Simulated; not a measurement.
# In5Zr, a composed functional: a self-consistent calculation at fixed positions

Program: an electronic-structure code (development build), plane waves with its own PAW datasets. The cell is a known structure type with other elements put in, at an estimated volume. It was generated, and needn't be a real material.

## Input

Lengths are in Å, energies in eV and positions fractional. Keys for the starting density, mixing and convergence are left out.

```yaml
crystal:
  lattice:
    - [0.0, 4.116989, 4.116989]
    - [4.116989, 0.0, 4.116989]
    - [4.116989, 4.116989, 0.0]
  atoms:
    - { symbol: In, position: [0.25, 0.25, 0.25] }
    - { symbol: In, position: [0.625, 0.625, 0.625] }
    - { symbol: In, position: [0.125, 0.625, 0.625] }
    - { symbol: In, position: [0.625, 0.625, 0.125] }
    - { symbol: In, position: [0.625, 0.125, 0.625] }
    - { symbol: Zr, position: [0.0, 0.0, 0.0] }
kpoints:
  mp_grid: { grid: [4, 4, 4], shift: [0.0, 0.0, 0.0] }
magnetization:
  spin_polarized: false
scf:
  occupations: { method: fermi_dirac }
  lower_state_search: "off"
hamiltonian:
  pseudopotentials: { kind: paw }
  xc: { exchange: r2scan, correlation: pbesol }
basis:
  ecutwfc: 500
```

## Result

- Free energy: -32305.2454 eV per cell, -5384.2076 eV per atom (its zero depends on the PAW datasets)
- Energy extrapolated to zero smearing: -32305.1648 eV per cell
- Valence electrons: 77
- k-points at the start of the run: 8
- Spin: not polarised

Electrons near each atom are the smooth valence density's integral over a sphere (radii in Å: In 1.40, Zr 1.40). The spheres may overlap, only waves up to 11 Å⁻¹ are summed, and the values aren't ionic charges.

| Atom | Electrons |
|---|---|
| In 1 | 11.36 |
| In 2 | 11.59 |
| In 3 | 11.59 |
| In 4 | 11.59 |
| In 5 | 11.59 |
| Zr 6 | 9.75 |

Long-wave Fourier components of the smooth valence density, as its integral over the cell times exp(-iG·r), in electrons:

| h k l | d, Å | Re | Im |
|---|---|---|---|
| 0 0 1 | 4.754 | -5.72 | 4.23 |
| 0 1 0 | 4.754 | -5.72 | 4.23 |
| 1 0 0 | 4.754 | -5.72 | 4.23 |
| 1 1 1 | 4.754 | -5.72 | -4.23 |
| 0 1 1 | 4.117 | -1.57 | 0.00 |
| 1 0 1 | 4.117 | -1.57 | 0.00 |
| 1 1 0 | 4.117 | -1.57 | 0.00 |
| 1 2 1 | 2.911 | 12.9 | 0.00 |
| 2 1 1 | 2.911 | 12.9 | 0.00 |
| 0 1 -1 | 2.911 | 12.9 | 0.00 |
| 1 0 -1 | 2.911 | 12.9 | 0.00 |
| 1 1 2 | 2.911 | 12.9 | 0.00 |
| 1 -1 0 | 2.911 | 12.9 | 0.00 |
| 1 1 -1 | 2.483 | 13.4 | -15.1 |

This state isn't known to be the ground state.
